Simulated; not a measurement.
# As6Al4Zr3, a composed functional: a self-consistent calculation at fixed positions

Program: an electronic-structure code (development build), plane waves with its own PAW datasets. The cell is a known structure type with other elements put in, then strained and with its atoms displaced. It was generated, and needn't be a real material.

## Input

Lengths are in Å, energies in eV and positions fractional. Keys for the starting density, mixing and convergence are left out.

```yaml
crystal:
  lattice:
    - [1.927025, 3.351884, -0.041159]
    - [-1.92915, 3.353111, -0.000673]
    - [-0.198492, -2.353832, 18.766683]
  atoms:
    - { symbol: As, position: [0.981953, 0.006814, 0.996757] }
    - { symbol: Al, position: [0.541376, 0.525901, 0.611562] }
    - { symbol: As, position: [0.388538, 0.394106, 0.159533] }
    - { symbol: Zr, position: [0.896936, 0.929344, 0.751674] }
    - { symbol: As, position: [0.228396, 0.215867, 0.655796] }
    - { symbol: Al, position: [0.442298, 0.442883, 0.341337] }
    - { symbol: As, position: [0.626239, 0.612718, 0.828973] }
    - { symbol: As, position: [0.515314, 0.481334, 0.492304] }
    - { symbol: Al, position: [0.061111, 0.075634, 0.216955] }
    - { symbol: As, position: [0.124339, 0.093876, 0.333392] }
    - { symbol: Al, position: [0.176783, 0.13294, 0.462] }
    - { symbol: Zr, position: [0.309631, 0.291794, 0.914716] }
    - { symbol: Zr, position: [0.707929, 0.683847, 0.073818] }
kpoints:
  mp_grid: { grid: [5, 5, 1], shift: [0.0, 0.5, 0.5] }
magnetization:
  spin_polarized: false
scf:
  occupations: { method: gaussian, width: 0.051 }
  lower_state_search: "off"
hamiltonian:
  pseudopotentials: { kind: paw }
  xc: { exchange: { rpbe: 0.89, slater: 0.11 }, correlation: vwn5 }
basis:
  ecutwfc: 420
```

## Result

- Free energy: -44166.2065 eV per cell, -3397.4005 eV per atom (its zero depends on the PAW datasets)
- Energy extrapolated to zero smearing: -44166.2025 eV per cell
- Valence electrons: 138
- k-points at the start of the run: 13
- Spin: not polarised

Electrons near each atom are the smooth valence density's integral over a sphere (radii in Å: As 1.40, Al 1.40, Zr 1.40). The spheres may overlap, only waves up to 11 Å⁻¹ are summed, and the values aren't ionic charges.

| Atom | Electrons |
|---|---|
| As 1 | 14.56 |
| Al 2 | 2.56 |
| As 3 | 14.52 |
| Zr 4 | 10.13 |
| As 5 | 14.57 |
| Al 6 | 2.71 |
| As 7 | 14.53 |
| As 8 | 14.76 |
| Al 9 | 2.47 |
| As 10 | 14.97 |
| Al 11 | 2.62 |
| Zr 12 | 10.08 |
| Zr 13 | 10.20 |

Long-wave Fourier components of the smooth valence density, as its integral over the cell times exp(-iG·r), in electrons:

| h k l | d, Å | Re | Im |
|---|---|---|---|
| 0 0 1 | 18.748 | 14.1 | 8.04 |
| 0 0 2 | 9.374 | 2.35 | 1.17 |
| 0 0 3 | 6.250 | 1.43 | -9.35 |
| 0 0 4 | 4.687 | -2.56 | -1.33 |
| 0 0 5 | 3.750 | -7.09 | 3.35 |
| 1 1 -1 | 3.349 | -6.01 | 18.4 |
| 0 1 0 | 3.340 | -4.09 | -16.6 |
| 1 0 0 | 3.330 | -6.05 | -12.1 |
| 1 0 -1 | 3.327 | 15.2 | 11.3 |
| 1 1 0 | 3.324 | 10.6 | -8.97 |
| 0 1 -1 | 3.315 | 10.0 | 9.53 |
| 1 1 -2 | 3.270 | -3.21 | -8.09 |
| 0 1 1 | 3.262 | -1.82 | 10.3 |
| 1 0 1 | 3.233 | -3.09 | 10.6 |

This state isn't known to be the ground state.
